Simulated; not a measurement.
# Se4Co2, revPBE +U: a self-consistent calculation at fixed positions

Program: an electronic-structure code (development build), plane waves with its own PAW datasets. The cell is a known structure type with other elements put in, at an estimated volume. It was generated, and needn't be a real material.

## Input

Lengths are in Å, energies in eV and positions fractional. Keys for the starting density, mixing and convergence are left out.

```yaml
crystal:
  lattice:
    - [6.126182, 3.579406, 0.0]
    - [3.063091, -1.789703, 0.0]
    - [1.035837, 0.0, -11.342407]
  atoms:
    - { symbol: Se, position: [0.1571, 0.3142, 0.124], spin: 0.0 }
    - { symbol: Se, position: [0.6571, 0.3142, 0.124], spin: 0.0 }
    - { symbol: Se, position: [0.3429, 0.6858, 0.876], spin: 0.0 }
    - { symbol: Se, position: [0.8429, 0.6858, 0.876], spin: 0.0 }
    - { symbol: Co, position: [0.0, 0.0, 0.0], spin: 3.0 }
    - { symbol: Co, position: [0.5, 0.0, 0.0], spin: 3.0 }
kpoints:
  mp_grid: { grid: [3, 6, 2], shift: [0.0, 0.5, 0.0] }
magnetization:
  spin_polarized: true
scf:
  occupations: { method: fermi_dirac }
hamiltonian:
  pseudopotentials: { kind: paw }
  xc: revpbe
  hubbard:
    projectors: all-electron-ortho-atomic
    sites: [{ species: Co, l: d, u: 5.96, j: 0.47 }]
basis:
  ecutwfc: 420
```

## Result

- Free energy: -32148.3588 eV per cell, -5358.0598 eV per atom (its zero depends on the PAW datasets)
- Energy extrapolated to zero smearing: -32148.3111 eV per cell
- Valence electrons: 98
- k-points at the start of the run: 18
- Spin: collinear
- Total spin moment of the cell: about 2.2 μB

Electrons near each atom are the smooth valence density's integral over a sphere (radii in Å: Se 1.40, Co 1.39). The spheres may overlap, only waves up to 11 Å⁻¹ are summed, and the values aren't ionic charges. The spin moments are the program's own, from other spheres that don't overlap.

| Atom | Electrons | Spin moment, μB |
|---|---|---|
| Se 1 | 14.93 | -0.34 |
| Se 2 | 14.93 | -0.34 |
| Se 3 | 14.93 | -0.34 |
| Se 4 | 14.93 | -0.34 |
| Co 5 | 16.54 | 2.16 |
| Co 6 | 16.54 | 2.16 |

Long-wave Fourier components of the smooth valence density, as the integral over the cell of the density times exp(-iG·r), in electrons:

| h k l | d, Å | Re | Im |
|---|---|---|---|
| 0 0 1 | 11.342 | 77.1 | 0.00 |
| 0 0 2 | 5.671 | 31.4 | 0.00 |
| 0 0 3 | 3.781 | -6.49 | 0.00 |
| 0 1 0 | 3.087 | 8.01 | 0.00 |
| 2 0 0 | 3.087 | 8.00 | 0.00 |
| 2 1 0 | 3.050 | -5.08 | 0.00 |
| 2 1 1 | 3.015 | 25.8 | 0.00 |
| 0 1 1 | 3.014 | -15.2 | 0.00 |
| 2 0 1 | 3.014 | -15.3 | 0.00 |
| 0 1 -1 | 2.945 | 40.5 | 0.00 |
| 2 0 -1 | 2.945 | 40.5 | 0.00 |
| 2 1 -1 | 2.881 | -17.7 | 0.00 |
| 0 0 4 | 2.836 | -17.5 | 0.00 |
| 2 1 2 | 2.795 | 53.5 | 0.00 |

This state isn't known to be the ground state.
